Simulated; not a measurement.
# TbPb, r2SCAN: a self-consistent calculation at fixed positions

Program: an electronic-structure code (development build), plane waves with its own PAW datasets. The cell is a known structure type with other elements put in, at an estimated volume. It was generated, and needn't be a real material.

## Input

Lengths are in Å, energies in eV and positions fractional. Keys for the starting density, mixing and convergence are left out.

```yaml
crystal:
  lattice:
    - [0.0, 3.0378306, 3.0378306]
    - [3.0378306, 0.0, 3.0378306]
    - [3.0378306, 3.0378306, 0.0]
  atoms:
    - { symbol: Tb, position: [0.0, 0.0, 0.0] }
    - { symbol: Pb, position: [0.5, 0.5, 0.5] }
kpoints:
  mp_grid: { grid: [5, 5, 5], shift: [0.0, 0.0, 0.0] }
magnetization:
  spin_polarized: false
scf:
  occupations: { method: fermi_dirac }
  lower_state_search: standard
hamiltonian:
  pseudopotentials: { kind: paw }
  xc: r2scan
basis:
  ecutwfc: 500
```

## Result

- Free energy: -21872.9188 eV per cell, -10936.4594 eV per atom (its zero depends on the PAW datasets)
- Energy extrapolated to zero smearing: -21872.8635 eV per cell
- Valence electrons: 33
- k-points at the start of the run: 63 (the crystal's symmetry wasn't imposed)
- Spin: not polarised

Electrons near each atom are the smooth valence density's integral over a sphere (radii in Å: Tb 1.40, Pb 1.40). The spheres may overlap, only waves up to 11 Å⁻¹ are summed, and the values aren't ionic charges.

| Atom | Electrons |
|---|---|
| Tb 1 | 16.84 |
| Pb 2 | 12.33 |

Long-wave Fourier components of the smooth valence density, as its integral over the cell times exp(-iG·r), in electrons:

| h k l | d, Å | Re | Im |
|---|---|---|---|
| 0 1 0 | 3.508 | 4.15 | 0.00 |
| 1 0 0 | 3.508 | 4.14 | 0.00 |
| 0 0 1 | 3.508 | 4.14 | 0.00 |
| 1 1 1 | 3.508 | 4.14 | 0.00 |
| 0 1 1 | 3.038 | 19.2 | 0.00 |
| 1 0 1 | 3.038 | 19.2 | 0.00 |
| 1 1 0 | 3.038 | 19.2 | 0.00 |
| 0 1 -1 | 2.148 | 13.2 | 0.00 |
| 1 0 -1 | 2.148 | 13.2 | 0.00 |
| 1 1 2 | 2.148 | 13.2 | 0.00 |
| 1 2 1 | 2.148 | 13.2 | 0.00 |
| 1 -1 0 | 2.148 | 13.2 | 0.00 |
| 2 1 1 | 2.148 | 13.2 | 0.00 |
| 0 2 1 | 1.832 | 3.24 | 0.00 |

This state isn't known to be the ground state.
